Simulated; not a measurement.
# InZn, a composed functional: a self-consistent calculation at fixed positions

Program: an electronic-structure code (development build), plane waves with its own PAW datasets. The cell is a known structure type with other elements put in, then strained and with its atoms displaced. It was generated, and needn't be a real material.

## Input

Lengths are in Å, energies in eV and positions fractional. Keys for the starting density, mixing and convergence are left out.

```yaml
crystal:
  lattice:
    - [3.316664, -0.031593, -0.01377]
    - [-0.031593, 3.337073, 0.032204]
    - [-0.01377, 0.032204, 3.344986]
  atoms:
    - { symbol: In, position: [0.934339, 0.051621, 0.92556] }
    - { symbol: Zn, position: [0.50915, 0.532622, 0.627426] }
kpoints:
  mp_grid: { grid: [5, 5, 5], shift: [0.5, 0.0, 0.5] }
magnetization:
  spin_polarized: false
scf:
  occupations: { method: gaussian, width: 0.0271 }
  lower_state_search: "off"
hamiltonian:
  pseudopotentials: { kind: paw }
  xc: { exchange: { b88: 0.63, rpbe: 0.37 }, correlation: lda }
basis:
  ecutwfc: 420
```

## Result

- Free energy: -9027.3374 eV per cell, -4513.6687 eV per atom (its zero depends on the PAW datasets)
- Energy extrapolated to zero smearing: -9027.3371 eV per cell
- Valence electrons: 25
- k-points at the start of the run: 63
- Spin: not polarised

Electrons near each atom are the smooth valence density's integral over a sphere (radii in Å: In 1.40, Zn 1.40). The spheres may overlap, only waves up to 11 Å⁻¹ are summed, and the values aren't ionic charges.

| Atom | Electrons |
|---|---|
| In 1 | 11.73 |
| Zn 2 | 11.50 |

Long-wave Fourier components of the smooth valence density, as its integral over the cell times exp(-iG·r), in electrons:

| h k l | d, Å | Re | Im |
|---|---|---|---|
| 0 0 1 | 3.344 | 1.18 | 10.2 |
| 0 1 0 | 3.336 | -0.91 | -0.82 |
| 1 0 0 | 3.316 | -1.36 | 3.83 |
| 0 1 1 | 2.385 | 9.81 | -5.33 |
| 1 -1 0 | 2.374 | 11.6 | 5.04 |
| 1 0 -1 | 2.364 | 11.2 | 4.60 |
| 1 0 1 | 2.345 | 8.40 | -0.97 |
| 0 1 -1 | 2.340 | 10.0 | -0.09 |
| 1 1 0 | 2.330 | 12.7 | -1.35 |
| 1 -1 -1 | 1.954 | 0.76 | -3.85 |
| 1 1 1 | 1.919 | 0.80 | 7.72 |
| 1 -1 1 | 1.919 | -3.27 | 7.90 |
| 1 1 -1 | 1.905 | -1.16 | -4.76 |
| 0 0 2 | 1.672 | 1.88 | -2.57 |

This state isn't known to be the ground state.
